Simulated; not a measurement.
# Ho3Si6Pt6, r2SCAN: a self-consistent calculation at fixed positions

Program: an electronic-structure code (development build), plane waves with its own PAW datasets. The cell is a slab in vacuum. It was generated, and needn't be a real material.

## Input

Lengths are in Å, energies in eV and positions fractional. Keys for the starting density, mixing and convergence are left out.

```yaml
crystal:
  lattice:
    - [4.209635, 0.0, 0.0]
    - [-2.190231, 8.086001, 0.0]
    - [0.0, 0.0, 23.62405614]
  atoms:
    - { symbol: Ho, position: [0.877488, 0.788617, 0.39657178] }
    - { symbol: Ho, position: [0.679358, 0.41195, 0.50065159] }
    - { symbol: Ho, position: [0.482767, 0.988807, 0.6096357] }
    - { symbol: Si, position: [0.566511, 0.110491, 0.36463357] }
    - { symbol: Si, position: [0.348001, 0.685278, 0.48782362] }
    - { symbol: Si, position: [0.189572, 0.265957, 0.59819034] }
    - { symbol: Si, position: [0.250532, 0.494578, 0.3987036] }
    - { symbol: Si, position: [0.071358, 0.077573, 0.51583773] }
    - { symbol: Si, position: [0.861255, 0.680873, 0.6362169] }
    - { symbol: Pt, position: [0.073042, 0.206978, 0.41778208] }
    - { symbol: Pt, position: [0.932289, 0.768161, 0.52458672] }
    - { symbol: Pt, position: [0.745036, 0.382422, 0.64019727] }
    - { symbol: Pt, position: [0.65212, 0.388554, 0.35980274] }
    - { symbol: Pt, position: [0.550533, 0.983164, 0.48015875] }
    - { symbol: Pt, position: [0.274515, 0.606587, 0.57705881] }
kpoints:
  mp_grid: { grid: [5, 3, 1], shift: [0.5, 0.0, 0.0] }
magnetization:
  spin_polarized: false
scf:
  occupations: { method: fermi_dirac }
hamiltonian:
  pseudopotentials: { kind: paw }
  xc: r2scan
efield:
  axis: 3
  dipole_correction: true
basis:
  ecutwfc: 500
```

## Result

- Free energy: -113046.4367 eV per cell, -7536.4291 eV per atom (its zero depends on the PAW datasets)
- Energy extrapolated to zero smearing: -113045.7690 eV per cell
- Valence electrons: 195
- k-points at the start of the run: 8
- Spin: not polarised

Electrons near each atom are the smooth valence density's integral over a sphere (radii in Å: Ho 1.40, Si 1.40, Pt 1.40). The spheres may overlap, only waves up to 11 Å⁻¹ are summed, and the values aren't ionic charges.

| Atom | Electrons |
|---|---|
| Ho 1 | 18.83 |
| Ho 2 | 18.85 |
| Ho 3 | 18.84 |
| Si 4 | 3.40 |
| Si 5 | 4.29 |
| Si 6 | 3.36 |
| Si 7 | 3.65 |
| Si 8 | 3.77 |
| Si 9 | 3.28 |
| Pt 10 | 17.13 |
| Pt 11 | 17.39 |
| Pt 12 | 16.98 |
| Pt 13 | 17.16 |
| Pt 14 | 17.24 |
| Pt 15 | 17.29 |

Long-wave Fourier components of the smooth valence density, as its integral over the cell times exp(-iG·r), in electrons:

| h k l | d, Å | Re | Im |
|---|---|---|---|
| 0 0 1 | 23.624 | -162 | 0.79 |
| 0 0 2 | 11.812 | 83.6 | -1.05 |
| 0 1 0 | 8.086 | -8.82 | -0.59 |
| 0 0 3 | 7.875 | -5.41 | 0.78 |
| 0 1 1 | 7.650 | -2.03 | -5.52 |
| 0 1 -1 | 7.650 | 9.64 | -3.17 |
| 0 1 2 | 6.672 | 16.8 | 17.8 |
| 0 1 -2 | 6.672 | -4.28 | 10.8 |
| 0 0 4 | 5.906 | -34.6 | -0.56 |
| 0 1 3 | 5.641 | -25.1 | -26.7 |
| 0 1 -3 | 5.641 | 2.83 | -11.4 |
| 0 1 4 | 4.769 | 22.0 | 25.6 |
| 0 1 -4 | 4.769 | -11.4 | -0.35 |
| 0 0 5 | 4.725 | 28.7 | 1.06 |

This state isn't known to be the ground state.
